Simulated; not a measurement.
# CrH, r2SCAN with spin-orbit coupling: a self-consistent calculation at fixed positions

Program: an electronic-structure code (development build), plane waves with its own PAW datasets. The cell is a known structure type with other elements put in, at an estimated volume. It was generated, and needn't be a real material.

## Input

Lengths are in Å, energies in eV and positions fractional. Keys for the starting density, mixing and convergence are left out.

```yaml
crystal:
  lattice:
    - [0.0, 2.152735, 2.152735]
    - [2.152735, 0.0, 2.152735]
    - [2.152735, 2.152735, 0.0]
  atoms:
    - { symbol: Cr, position: [0.0, 0.0, 0.0], spin: 3, spin_axis: [0.70711, 0.70711, 0.0] }
    - { symbol: H, position: [0.5, 0.5, 0.5] }
kpoints:
  mp_grid: { grid: [7, 7, 7], shift: [0.0, 0.0, 0.0] }
magnetization:
  noncollinear: true
  spin_orbit: true
scf:
  occupations: { method: gaussian, width: 0.0222 }
hamiltonian:
  pseudopotentials: { kind: paw_fr }
  xc: r2scan
basis:
  ecutwfc: 500
```

## Result

- Free energy: -3396.7651 eV per cell, -1698.3825 eV per atom (its zero depends on the PAW datasets)
- Energy extrapolated to zero smearing: -3396.7649 eV per cell
- Valence electrons: 15
- k-points at the start of the run: 64
- Spin: spinor wavefunctions
- Total spin moment of the cell: about (2.9, 2.9, 0.0) μB

Electrons near each atom are the smooth valence density's integral over a sphere (radii in Å: Cr 1.40, H 0.66). The spheres may overlap, only waves up to 11 Å⁻¹ are summed, and the values aren't ionic charges. The spin moments are the program's own, under a smooth weight round each atom that overlaps its neighbours', so an atom can show some of a neighbour's spin and they needn't add up to the total.

| Atom | Electrons | Spin moment (x, y, z), μB |
|---|---|---|
| Cr 1 | 13.11 | 2.47, 2.47, 0.00 |
| H 2 | 0.63 | 0.47, 0.47, 0.00 |

Long-wave Fourier components of the smooth valence density, as its integral over the cell times exp(-iG·r), in electrons:

| h k l | d, Å | Re | Im |
|---|---|---|---|
| 0 0 1 | 2.486 | 7.66 | 0.00 |
| 0 1 0 | 2.486 | 7.66 | 0.00 |
| 1 0 0 | 2.486 | 7.66 | 0.00 |
| 1 1 1 | 2.486 | 7.66 | 0.00 |
| 0 1 1 | 2.153 | 7.73 | 0.00 |
| 1 0 1 | 2.153 | 7.73 | 0.00 |
| 1 1 0 | 2.153 | 7.73 | 0.00 |
| 0 1 -1 | 1.522 | 4.93 | 0.00 |
| 1 0 -1 | 1.522 | 4.93 | 0.00 |
| 1 1 2 | 1.522 | 4.93 | 0.00 |
| 1 -1 0 | 1.522 | 4.93 | 0.00 |
| 1 2 1 | 1.522 | 4.93 | 0.00 |
| 2 1 1 | 1.522 | 4.93 | 0.00 |
| 0 1 2 | 1.298 | 3.30 | 0.00 |

This state isn't known to be the ground state.
